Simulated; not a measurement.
# Sr2F12Rb2, r2SCAN: a self-consistent calculation at fixed positions

Program: an electronic-structure code (development build), plane waves with its own PAW datasets. The cell is a known structure type with other elements put in, at an estimated volume. It was generated, and needn't be a real material.

## Input

Lengths are in Å, energies in eV and positions fractional. Keys for the starting density, mixing and convergence are left out.

```yaml
crystal:
  lattice:
    - [5.358095, 0.0, 0.0]
    - [0.0, 5.358095, 0.0]
    - [0.0, 0.0, 9.214689]
  atoms:
    - { symbol: Sr, position: [0.0, 0.0, 0.0] }
    - { symbol: Sr, position: [0.0, 0.0, 0.5] }
    - { symbol: F, position: [0.196, 0.196, 0.25] }
    - { symbol: F, position: [0.804, 0.196, 0.75] }
    - { symbol: F, position: [0.804, 0.804, 0.25] }
    - { symbol: F, position: [0.196, 0.804, 0.75] }
    - { symbol: F, position: [0.804, 0.804, 0.75] }
    - { symbol: F, position: [0.196, 0.804, 0.25] }
    - { symbol: F, position: [0.196, 0.196, 0.75] }
    - { symbol: F, position: [0.804, 0.196, 0.25] }
    - { symbol: F, position: [0.0, 0.5, 0.5] }
    - { symbol: F, position: [0.5, 0.0, 0.0] }
    - { symbol: F, position: [0.5, 0.5, 0.0] }
    - { symbol: F, position: [0.5, 0.5, 0.5] }
    - { symbol: Rb, position: [0.5, 0.5, 0.25] }
    - { symbol: Rb, position: [0.5, 0.5, 0.75] }
kpoints:
  mp_grid: { grid: [4, 4, 2], shift: [0.0, 0.0, 0.0] }
magnetization:
  spin_polarized: false
scf:
  occupations: { method: fermi_dirac }
  lower_state_search: "off"
hamiltonian:
  pseudopotentials: { kind: paw }
  xc: r2scan
basis:
  ecutwfc: 500
```

## Result

- Free energy: -23375.8769 eV per cell, -1460.9923 eV per atom (its zero depends on the PAW datasets)
- Energy extrapolated to zero smearing: -23375.5450 eV per cell
- Valence electrons: 122
- k-points at the start of the run: 12
- Spin: not polarised

Electrons near each atom are the smooth valence density's integral over a sphere (radii in Å: Sr 1.40, F 0.96, Rb 1.40). The spheres may overlap, only waves up to 11 Å⁻¹ are summed, and the values aren't ionic charges.

| Atom | Electrons |
|---|---|
| Sr 1 | 7.88 |
| Sr 2 | 7.88 |
| F 3 | 6.56 |
| F 4 | 6.56 |
| F 5 | 6.56 |
| F 6 | 6.56 |
| F 7 | 6.56 |
| F 8 | 6.56 |
| F 9 | 6.56 |
| F 10 | 6.56 |
| F 11 | 6.57 |
| F 12 | 6.57 |
| F 13 | 6.58 |
| F 14 | 6.58 |
| Rb 15 | 7.65 |
| Rb 16 | 7.65 |

Long-wave Fourier components of the smooth valence density, as its integral over the cell times exp(-iG·r), in electrons:

| h k l | d, Å | Re | Im |
|---|---|---|---|
| 0 1 0 | 5.358 | 5.20 | 0.00 |
| 1 0 0 | 5.358 | 5.20 | 0.00 |
| 0 1 1 | 4.632 | 13.1 | 0.00 |
| 0 1 -1 | 4.632 | 13.1 | 0.00 |
| 1 0 1 | 4.632 | -13.1 | 0.00 |
| 1 0 -1 | 4.632 | -13.1 | 0.00 |
| 0 0 2 | 4.607 | -24.4 | 0.00 |
| 1 1 0 | 3.789 | 27.5 | 0.00 |
| 1 -1 0 | 3.789 | 27.5 | 0.00 |
| 0 1 2 | 3.493 | -6.56 | 0.00 |
| 0 1 -2 | 3.493 | -6.56 | 0.00 |
| 1 0 2 | 3.493 | -6.56 | 0.00 |
| 1 0 -2 | 3.493 | -6.56 | 0.00 |
| 1 1 2 | 2.926 | -3.65 | 0.00 |

This state isn't known to be the ground state.
